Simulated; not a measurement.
# Fe2Ni2S4, PBE +U with spin-orbit coupling: a self-consistent calculation at fixed positions

Program: an electronic-structure code (development build), plane waves with its own PAW datasets. The cell is a known structure type with other elements put in, at an estimated volume. It was generated, and needn't be a real material.

## Input

Lengths are in Å, energies in eV and positions fractional. Keys for the starting density, mixing and convergence are left out.

```yaml
crystal:
  lattice:
    - [0.0, 5.267092, 0.0]
    - [5.267092, 0.0, 0.0]
    - [2.633546, 2.633546, -5.156884]
  atoms:
    - { symbol: Fe, position: [0.0, 0.0, 0.0], spin: 4, spin_axis: [0.414, 0.414, -0.81068] }
    - { symbol: Fe, position: [0.75, 0.25, 0.5], spin: -4, spin_axis: [0.414, 0.414, -0.81068] }
    - { symbol: Ni, position: [0.5, 0.5, 0.0], spin: 2, spin_axis: [0.414, 0.414, -0.81068] }
    - { symbol: Ni, position: [0.25, 0.75, 0.5], spin: -2, spin_axis: [0.414, 0.414, -0.81068] }
    - { symbol: S, position: [0.375, 0.393, 0.75] }
    - { symbol: S, position: [0.607, 0.125, 0.25] }
    - { symbol: S, position: [0.875, 0.857, 0.75] }
    - { symbol: S, position: [0.143, 0.625, 0.25] }
kpoints:
  mp_grid: { grid: [4, 4, 4], shift: [0.0, 0.0, 0.5] }
magnetization:
  noncollinear: true
  spin_orbit: true
scf:
  occupations: { method: fermi_dirac }
hamiltonian:
  pseudopotentials: { kind: paw_fr }
  xc: pbe
  hubbard:
    projectors: all-electron-ortho-atomic
    sites:
      - { species: Fe, l: d, u_eff: 4.75 }
      - { species: Ni, l: d, u_eff: 6.51 }
total_charge: 2
basis:
  ecutwfc: 420
```

## Result

- Free energy: -24260.2913 eV per cell, -3032.5364 eV per atom (its zero depends on the PAW datasets)
- Energy extrapolated to zero smearing: -24260.2890 eV per cell
- Valence electrons: 90
- k-points at the start of the run: 40
- Spin: spinor wavefunctions
- Total spin moment of the cell: about (0.0, 0.0, 0.0) μB

Electrons near each atom are the smooth valence density's integral over a sphere (radii in Å: Fe 1.40, Ni 1.38, S 1.32). The spheres may overlap, only waves up to 11 Å⁻¹ are summed, and the values aren't ionic charges. The spin moments are the program's own, under a smooth weight round each atom that overlaps its neighbours', so an atom can show some of a neighbour's spin and they needn't add up to the total.

| Atom | Electrons | Spin moment (x, y, z), μB |
|---|---|---|
| Fe 1 | 15.20 | 2.24, 1.94, -2.20 |
| Fe 2 | 15.20 | -1.94, -2.24, 2.20 |
| Ni 3 | 17.63 | -0.99, -0.66, 1.01 |
| Ni 4 | 17.63 | 0.66, 0.99, -1.01 |
| S 5 | 5.47 | 0.01, 0.02, -0.02 |
| S 6 | 5.49 | 0.00, 0.00, 0.00 |
| S 7 | 5.49 | 0.00, 0.00, 0.00 |
| S 8 | 5.47 | -0.02, -0.01, 0.02 |

Eigenvalues of the Hubbard occupation matrices (spin and orbital together):

- Fe 1 3d: 0.06 0.06 0.22 0.25 0.45 0.99 0.99 0.99 1.00 1.00
- Fe 2 3d: 0.06 0.06 0.22 0.25 0.45 0.99 0.99 0.99 1.00 1.00
- Ni 3 3d: 0.17 0.18 0.97 0.98 0.99 0.99 0.99 0.99 0.99 0.99
- Ni 4 3d: 0.17 0.18 0.97 0.98 0.99 0.99 0.99 0.99 0.99 0.99

Long-wave Fourier components of the smooth valence density, as its integral over the cell times exp(-iG·r), in electrons:

| h k l | d, Å | Re | Im |
|---|---|---|---|
| 0 1 0 | 4.691 | -2.91 | 2.88 |
| 0 1 1 | 4.691 | -2.91 | -2.91 |
| 1 0 0 | 4.691 | -2.88 | -2.91 |
| 1 0 1 | 4.691 | -2.91 | 2.91 |
| 1 1 0 | 3.019 | 49.2 | 10.7 |
| 1 1 2 | 3.019 | 49.4 | -10.5 |
| 1 -1 1 | 3.019 | 49.4 | 10.6 |
| 1 -1 -1 | 3.019 | 49.4 | -10.6 |
| 0 1 2 | 2.879 | -1.89 | 1.87 |
| 0 1 -1 | 2.879 | -1.81 | -1.89 |
| 1 0 2 | 2.879 | -1.87 | -1.89 |
| 1 0 -1 | 2.879 | -1.89 | 1.81 |
| 0 2 1 | 2.634 | 37.8 | 0.09 |
| 2 0 1 | 2.634 | 37.8 | 0.09 |

This state isn't known to be the ground state.
